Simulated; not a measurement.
# Be16S15C, r2SCAN: a self-consistent calculation at fixed positions

Program: an electronic-structure code (development build), plane waves with its own PAW datasets. The cell is a crystal's, with a point defect. It was generated, and needn't be a real material.

## Input

Lengths are in Å, energies in eV and positions fractional. Keys for the starting density, mixing and convergence are left out.

```yaml
crystal:
  lattice:
    - [-4.92072172, 4.92072172, 4.92072172]
    - [4.92072172, -4.92072172, 4.92072172]
    - [4.92072172, 4.92072172, -4.92072172]
  atoms:
    - { symbol: Be, position: [0.0, 0.0, 0.013185151] }
    - { symbol: Be, position: [0.0, 0.263185151, 0.75] }
    - { symbol: Be, position: [0.0, 0.5, 0.5] }
    - { symbol: Be, position: [0.0, 0.75, 0.25] }
    - { symbol: Be, position: [0.263185151, 0.0, 0.75] }
    - { symbol: Be, position: [0.25, 0.25, 0.5] }
    - { symbol: Be, position: [0.25, 0.5, 0.25] }
    - { symbol: Be, position: [0.25, 0.75, 0.0] }
    - { symbol: Be, position: [0.5, 0.0, 0.5] }
    - { symbol: Be, position: [0.5, 0.25, 0.25] }
    - { symbol: Be, position: [0.5, 0.5, 0.0] }
    - { symbol: Be, position: [0.5, 0.75, 0.75] }
    - { symbol: Be, position: [0.75, 0.0, 0.25] }
    - { symbol: Be, position: [0.75, 0.25, 0.0] }
    - { symbol: Be, position: [0.75, 0.5, 0.75] }
    - { symbol: Be, position: [0.736814849, 0.736814849, 0.486814849] }
    - { symbol: S, position: [0.25, 0.25, 0.25] }
    - { symbol: S, position: [0.25, 0.5, 0.0] }
    - { symbol: S, position: [0.25, 0.75, 0.75] }
    - { symbol: S, position: [0.25, 0.0, 0.5] }
    - { symbol: S, position: [0.5, 0.25, 0.0] }
    - { symbol: S, position: [0.5, 0.5, 0.75] }
    - { symbol: S, position: [0.5, 0.75, 0.5] }
    - { symbol: S, position: [0.5, 0.0, 0.25] }
    - { symbol: S, position: [0.75, 0.25, 0.75] }
    - { symbol: S, position: [0.75, 0.5, 0.5] }
    - { symbol: S, position: [0.75, 0.75, 0.25] }
    - { symbol: S, position: [0.75, 0.0, 0.0] }
    - { symbol: S, position: [0.0, 0.25, 0.5] }
    - { symbol: S, position: [0.0, 0.5, 0.25] }
    - { symbol: S, position: [0.0, 0.75, 0.0] }
    - { symbol: C, position: [0.0, 0.0, 0.75], spin: 2.0 }
kpoints:
  mp_grid: { grid: [3, 3, 3], shift: [0.0, 0.0, 0.0] }
magnetization:
  spin_polarized: true
scf:
  occupations: { method: fermi_dirac }
hamiltonian:
  pseudopotentials: { kind: paw }
  xc: r2scan
basis:
  ecutwfc: 500
```

## Result

- Free energy: -15363.3053 eV per cell, -480.1033 eV per atom (its zero depends on the PAW datasets)
- Energy extrapolated to zero smearing: -15363.2947 eV per cell
- Valence electrons: 126
- k-points at the start of the run: 14 (the crystal's symmetry wasn't imposed)
- Spin: collinear
- Total spin moment of the cell: about 2.0 μB

Electrons near each atom are the smooth valence density's integral over a sphere (radii in Å: Be 1.31, S 1.32, C 1.06). The spheres may overlap, only waves up to 11 Å⁻¹ are summed, and the values aren't ionic charges. The spin moments are the program's own, from other spheres that don't overlap.

| Atom | Electrons | Spin moment, μB |
|---|---|---|
| Be 1 | 2.14 | 0.03 |
| Be 2 | 2.14 | 0.03 |
| Be 3 | 2.25 | 0.00 |
| Be 4 | 2.25 | 0.00 |
| Be 5 | 2.14 | 0.03 |
| Be 6 | 2.25 | 0.00 |
| Be 7 | 2.25 | 0.00 |
| Be 8 | 2.25 | 0.00 |
| Be 9 | 2.25 | 0.00 |
| Be 10 | 2.25 | 0.00 |
| Be 11 | 2.25 | 0.00 |
| Be 12 | 2.25 | 0.00 |
| Be 13 | 2.25 | 0.00 |
| Be 14 | 2.25 | 0.00 |
| Be 15 | 2.25 | 0.00 |
| Be 16 | 2.14 | 0.03 |
| S 17 | 5.58 | 0.01 |
| S 18 | 5.58 | 0.01 |
| S 19 | 5.58 | 0.01 |
| S 20 | 5.58 | 0.01 |
| S 21 | 5.58 | 0.01 |
| S 22 | 5.57 | 0.00 |
| S 23 | 5.58 | 0.01 |
| S 24 | 5.57 | 0.00 |
| S 25 | 5.58 | 0.01 |
| S 26 | 5.58 | 0.01 |
| S 27 | 5.58 | 0.01 |
| S 28 | 5.58 | 0.01 |
| S 29 | 5.58 | 0.01 |
| S 30 | 5.57 | 0.01 |
| S 31 | 5.58 | 0.01 |
| C 32 | 3.29 | 0.99 |

Long-wave Fourier components of the smooth valence density, as its integral over the cell times exp(-iG·r), in electrons:

| h k l | d, Å | Re | Im |
|---|---|---|---|
| 0 0 1 | 6.959 | 0.00 | -1.72 |
| 0 1 0 | 6.959 | -1.72 | 0.00 |
| 0 1 -1 | 6.959 | 0.00 | 1.71 |
| 1 0 0 | 6.959 | -1.71 | 0.00 |
| 1 0 -1 | 6.959 | 0.00 | 1.72 |
| 1 -1 0 | 6.959 | -1.72 | 0.00 |
| 1 1 -1 | 4.921 | 0.00 | 1.36 |
| 1 -1 1 | 4.921 | 0.00 | -1.36 |
| 1 -1 -1 | 4.921 | 0.00 | 1.57 |
| 0 1 1 | 4.018 | 0.12 | -1.03 |
| 0 1 -2 | 4.018 | 0.91 | 0.13 |
| 0 2 -1 | 4.018 | 0.13 | 0.91 |
| 1 0 1 | 4.018 | 0.13 | -0.91 |
| 1 0 -2 | 4.018 | 1.03 | 0.12 |

This state isn't known to be the ground state.
